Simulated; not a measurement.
# SbGaCl2O2, a composed functional: a self-consistent calculation at fixed positions

Program: an electronic-structure code (development build), plane waves with its own PAW datasets. The cell is a crystal's, with a point defect. It was generated, and needn't be a real material.

## Input

Lengths are in Å, energies in eV and positions fractional. Keys for the starting density, mixing and convergence are left out.

```yaml
crystal:
  lattice:
    - [3.921796, -0.013147, -0.054263]
    - [-0.013147, 4.001087, 0.072235]
    - [-0.090658, 0.120686, 6.536856]
  atoms:
    - { symbol: Sb, position: [0.253402, 0.259204, 0.190435] }
    - { symbol: Ga, position: [0.710898, 0.7585, 0.839035] }
    - { symbol: Cl, position: [0.227785, 0.275842, 0.665175] }
    - { symbol: Cl, position: [0.74516, 0.741386, 0.341161] }
    - { symbol: O, position: [0.688845, 0.254792, 0.994148] }
    - { symbol: O, position: [0.269982, 0.668542, 0.977949] }
kpoints:
  mp_grid: { grid: [5, 5, 3], shift: [0.0, 0.0, 0.0] }
magnetization:
  spin_polarized: false
scf:
  occupations: { method: tetrahedron }
  lower_state_search: "off"
hamiltonian:
  pseudopotentials: { kind: paw }
  xc: { exchange: r2scan, correlation: pbesol }
basis:
  ecutwfc: 500
```

## Result

- Free energy: -13616.5036 eV per cell, -2269.4173 eV per atom (its zero depends on the PAW datasets)
- Valence electrons: 54
- k-points at the start of the run: 38
- Spin: not polarised

Electrons near each atom are the smooth valence density's integral over a sphere (radii in Å: Sb 1.40, Ga 1.40, Cl 1.28, O 0.95). The spheres may overlap, only waves up to 11 Å⁻¹ are summed, and the values aren't ionic charges.

| Atom | Electrons |
|---|---|
| Sb 1 | 12.78 |
| Ga 2 | 11.52 |
| Cl 3 | 6.22 |
| Cl 4 | 6.24 |
| O 5 | 5.63 |
| O 6 | 5.67 |

Long-wave Fourier components of the smooth valence density, as its integral over the cell times exp(-iG·r), in electrons:

| h k l | d, Å | Re | Im |
|---|---|---|---|
| 0 0 1 | 6.532 | 15.8 | -1.02 |
| 0 1 0 | 3.999 | -3.74 | -1.17 |
| 1 0 0 | 3.921 | -4.67 | -1.11 |
| 0 1 1 | 3.467 | -12.2 | 0.95 |
| 1 0 -1 | 3.403 | 5.19 | 2.34 |
| 0 1 -1 | 3.357 | 8.29 | 0.63 |
| 1 0 1 | 3.321 | -13.0 | -0.29 |
| 0 0 2 | 3.266 | -5.05 | 3.89 |
| 1 -1 0 | 2.808 | 15.3 | 4.53 |
| 1 1 0 | 2.791 | -14.9 | 1.83 |
| 1 -1 -1 | 2.623 | -0.03 | 3.07 |
| 0 1 2 | 2.576 | -19.7 | 2.08 |
| 1 1 1 | 2.572 | 4.57 | 3.35 |
| 1 1 -1 | 2.562 | 1.92 | 1.42 |

This state isn't known to be the ground state.
